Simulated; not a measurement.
# CaSi2Ni2, PBE: a self-consistent calculation at fixed positions

Program: an electronic-structure code (development build), plane waves with its own PAW datasets. The cell is disordered. It was generated, and needn't be a real material.

## Input

Lengths are in Å, energies in eV and positions fractional. Keys for the starting density, mixing and convergence are left out.

```yaml
crystal:
  lattice:
    - [4.215521, 0.351928, 0.176256]
    - [-0.198282, 3.883697, 0.746166]
    - [0.844865, 0.261618, 4.9827]
  atoms:
    - { symbol: Ca, position: [0.901342, 0.088529, 0.314771] }
    - { symbol: Si, position: [0.049923, 0.350552, 0.714262] }
    - { symbol: Si, position: [0.166162, 0.788046, 0.896187] }
    - { symbol: Ni, position: [0.498751, 0.234754, 0.935142] }
    - { symbol: Ni, position: [0.458777, 0.625564, 0.256167] }
kpoints:
  mp_grid: { grid: [4, 5, 4], shift: [0.5, 0.0, 0.0] }
magnetization:
  spin_polarized: false
scf:
  occupations: { method: fermi_dirac }
  lower_state_search: "off"
hamiltonian:
  pseudopotentials: { kind: paw }
  xc: pbe
basis:
  ecutwfc: 420
```

## Result

- Free energy: -14767.8039 eV per cell, -2953.5608 eV per atom (its zero depends on the PAW datasets)
- Energy extrapolated to zero smearing: -14767.7638 eV per cell
- Valence electrons: 54
- k-points at the start of the run: 40
- Spin: not polarised

Electrons near each atom are the smooth valence density's integral over a sphere (radii in Å: Ca 1.40, Si 1.40, Ni 1.38). The spheres may overlap, only waves up to 11 Å⁻¹ are summed, and the values aren't ionic charges.

| Atom | Electrons |
|---|---|
| Ca 1 | 8.72 |
| Si 2 | 3.74 |
| Si 3 | 3.67 |
| Ni 4 | 17.86 |
| Ni 5 | 17.57 |

Long-wave Fourier components of the smooth valence density, as its integral over the cell times exp(-iG·r), in electrons:

| h k l | d, Å | Re | Im |
|---|---|---|---|
| 0 0 1 | 4.819 | 12.5 | -12.8 |
| 1 0 0 | 4.138 | -21.5 | -2.39 |
| 0 1 0 | 3.855 | -4.09 | -7.64 |
| 1 0 1 | 3.523 | -13.7 | 3.12 |
| 0 1 1 | 3.407 | 13.3 | -5.65 |
| 1 0 -1 | 2.859 | -13.5 | -6.44 |
| 1 -1 0 | 2.834 | 6.57 | 3.45 |
| 1 1 1 | 2.831 | -14.2 | -4.54 |
| 1 1 0 | 2.808 | 15.4 | 6.52 |
| 0 1 -1 | 2.727 | -12.0 | -15.5 |
| 1 -1 -1 | 2.467 | -21.2 | -5.15 |
| 1 -1 1 | 2.419 | 16.8 | -21.7 |
| 0 0 2 | 2.410 | -7.19 | 13.2 |
| 1 0 2 | 2.301 | -0.71 | -5.50 |

This state isn't known to be the ground state.
